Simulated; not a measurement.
# B4Sb2Co10, r2SCAN: a self-consistent calculation at fixed positions

Program: an electronic-structure code (development build), plane waves with its own PAW datasets. The cell is a slab in vacuum. It was generated, and needn't be a real material.

## Input

Lengths are in Å, energies in eV and positions fractional. Keys for the starting density, mixing and convergence are left out.

```yaml
crystal:
  lattice:
    - [5.691466, 0.0, 0.0]
    - [2.855043, 6.111692, 0.0]
    - [0.0, 0.0, 14.743864]
  atoms:
    - { symbol: B, position: [0.206443, 0.3495, 0.265488] }
    - { symbol: B, position: [0.069669, 0.110094, 0.107018] }
    - { symbol: B, position: [0.59682, 0.040992, 0.014815] }
    - { symbol: B, position: [0.745554, 0.236839, 0.182793] }
    - { symbol: Sb, position: [0.221213, 0.571402, 0.060742] }
    - { symbol: Sb, position: [0.606284, 0.780764, 0.234522] }
    - { symbol: Co, position: [0.821368, 0.379865, 0.316388] }
    - { symbol: Co, position: [0.421424, 0.177768, 0.147615] }
    - { symbol: Co, position: [0.144344, 0.027774, 0.250477] }
    - { symbol: Co, position: [0.426324, 0.815447, 0.081454] }
    - { symbol: Co, position: [0.881204, 0.895062, 0.138521] }
    - { symbol: Co, position: [0.618676, 0.09092, 0.301479] }
    - { symbol: Co, position: [0.394035, 0.536128, 0.207188] }
    - { symbol: Co, position: [0.658969, 0.329924, 0.039678] }
    - { symbol: Co, position: [0.982458, 0.683418, 0.327262] }
    - { symbol: Co, position: [0.93401, 0.475074, 0.153803] }
kpoints:
  mp_grid: { grid: [4, 3, 1], shift: [0.0, 0.0, 0.0] }
magnetization:
  spin_polarized: false
scf:
  occupations: { method: fermi_dirac }
  lower_state_search: "off"
hamiltonian:
  pseudopotentials: { kind: paw }
  xc: r2scan
basis:
  ecutwfc: 500
```

## Result

- Free energy: -64923.4058 eV per cell, -4057.7129 eV per atom (its zero depends on the PAW datasets)
- Energy extrapolated to zero smearing: -64922.9965 eV per cell
- Valence electrons: 212
- k-points at the start of the run: 7
- Spin: not polarised

Electrons near each atom are the smooth valence density's integral over a sphere (radii in Å: B 1.15, Sb 1.40, Co 1.39). The spheres may overlap, only waves up to 11 Å⁻¹ are summed, and the values aren't ionic charges.

| Atom | Electrons |
|---|---|
| B 1 | 2.69 |
| B 2 | 2.63 |
| B 3 | 2.32 |
| B 4 | 2.87 |
| Sb 5 | 13.50 |
| Sb 6 | 13.70 |
| Co 7 | 16.46 |
| Co 8 | 17.18 |
| Co 9 | 16.68 |
| Co 10 | 16.76 |
| Co 11 | 16.92 |
| Co 12 | 16.63 |
| Co 13 | 17.01 |
| Co 14 | 16.69 |
| Co 15 | 16.41 |
| Co 16 | 16.96 |

Long-wave Fourier components of the smooth valence density, as its integral over the cell times exp(-iG·r), in electrons:

| h k l | d, Å | Re | Im |
|---|---|---|---|
| 0 0 1 | 14.744 | 66.8 | -159 |
| 0 0 2 | 7.372 | -57.7 | -57.5 |
| 0 1 0 | 6.112 | -7.93 | 1.20 |
| 0 1 1 | 5.646 | -3.09 | 1.78 |
| 0 1 -1 | 5.646 | -8.08 | -0.47 |
| 1 1 0 | 5.163 | 0.85 | 12.4 |
| 1 0 0 | 5.157 | -8.87 | 15.3 |
| 0 0 3 | 4.915 | 1.84 | -0.46 |
| 1 1 1 | 4.872 | 17.3 | 12.7 |
| 1 1 -1 | 4.872 | 5.13 | -2.49 |
| 1 0 1 | 4.867 | -9.08 | -8.55 |
| 1 0 -1 | 4.867 | -33.1 | -8.08 |
| 0 1 2 | 4.705 | -4.18 | -0.44 |
| 0 1 -2 | 4.705 | -14.9 | -2.24 |

This state isn't known to be the ground state.
